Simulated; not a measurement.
# P2Ni2Eu, PBE: a self-consistent calculation at fixed positions

Program: an electronic-structure code (development build), plane waves with its own PAW datasets. The cell matches entry 1527591 of the Crystallography Open Database, at 0.988 times its volume per atom.

## Input

Lengths are in Å, energies in eV and positions fractional. Keys for the starting density, mixing and convergence are left out.

```yaml
crystal:
  lattice:
    - [-1.96120196, 1.96120196, 4.71574945]
    - [1.96120196, -1.96120196, 4.71574945]
    - [1.96120196, 1.96120196, -4.71574945]
  atoms:
    - { symbol: P, position: [0.3748, 0.3748, 0.0] }
    - { symbol: P, position: [0.6252, 0.6252, 0.0] }
    - { symbol: Ni, position: [0.75, 0.25, 0.5], spin: 0.18 }
    - { symbol: Ni, position: [0.25, 0.75, 0.5], spin: -4.1 }
    - { symbol: Eu, position: [0.0, 0.0, 0.0], spin: 0.0 }
kpoints:
  mp_grid: { grid: [5, 5, 6], shift: [0.0, 0.0, 0.0] }
magnetization:
  spin_polarized: true
scf:
  occupations: { method: fermi_dirac }
hamiltonian:
  pseudopotentials: { kind: paw }
  xc: pbe
basis:
  ecutwfc: 420
```

## Result

- Free energy: -21961.9969 eV per cell, -4392.3994 eV per atom (its zero depends on the PAW datasets)
- Valence electrons: 63
- Spin: collinear
- Total spin moment of the cell: about -6.6 μB

Electrons near each atom are the smooth valence density's integral over a sphere (radii in Å: P 1.39, Ni 1.38, Eu 1.40). The spheres may overlap, only waves up to 11 Å⁻¹ are summed, and the values aren't ionic charges. The spin moments are the program's own, from other spheres that don't overlap.

| Atom | Electrons | Spin moment, μB |
|---|---|---|
| P 1 | 4.96 | 0.02 |
| P 2 | 4.96 | 0.02 |
| Ni 3 | 18.11 | 0.03 |
| Ni 4 | 18.11 | 0.03 |
| Eu 5 | 14.94 | -6.52 |

Long-wave Fourier components of the smooth valence density, as its integral over the cell times exp(-iG·r), in electrons:

| h k l | d, Å | Re | Im |
|---|---|---|---|
| 1 1 -1 | 4.716 | -18.8 | 0.00 |
| 1 0 -1 | 3.622 | 7.77 | 0.00 |
| 0 1 0 | 3.622 | 7.77 | 0.00 |
| 0 1 -1 | 3.622 | 7.77 | 0.00 |
| 1 0 0 | 3.622 | 7.77 | 0.00 |
| 1 -1 0 | 2.774 | -14.3 | 0.00 |
| 0 0 1 | 2.774 | -14.3 | 0.00 |
| 1 2 -2 | 2.453 | 9.29 | 0.00 |
| 1 2 -1 | 2.453 | 9.29 | 0.00 |
| 2 1 -2 | 2.453 | 9.29 | 0.00 |
| 2 1 -1 | 2.453 | 9.29 | 0.00 |
| 0 2 -1 | 2.391 | 31.5 | 0.00 |
| 1 1 -2 | 2.391 | 31.5 | 0.00 |
| 2 0 -1 | 2.391 | 31.5 | 0.00 |

This state isn't known to be the ground state.
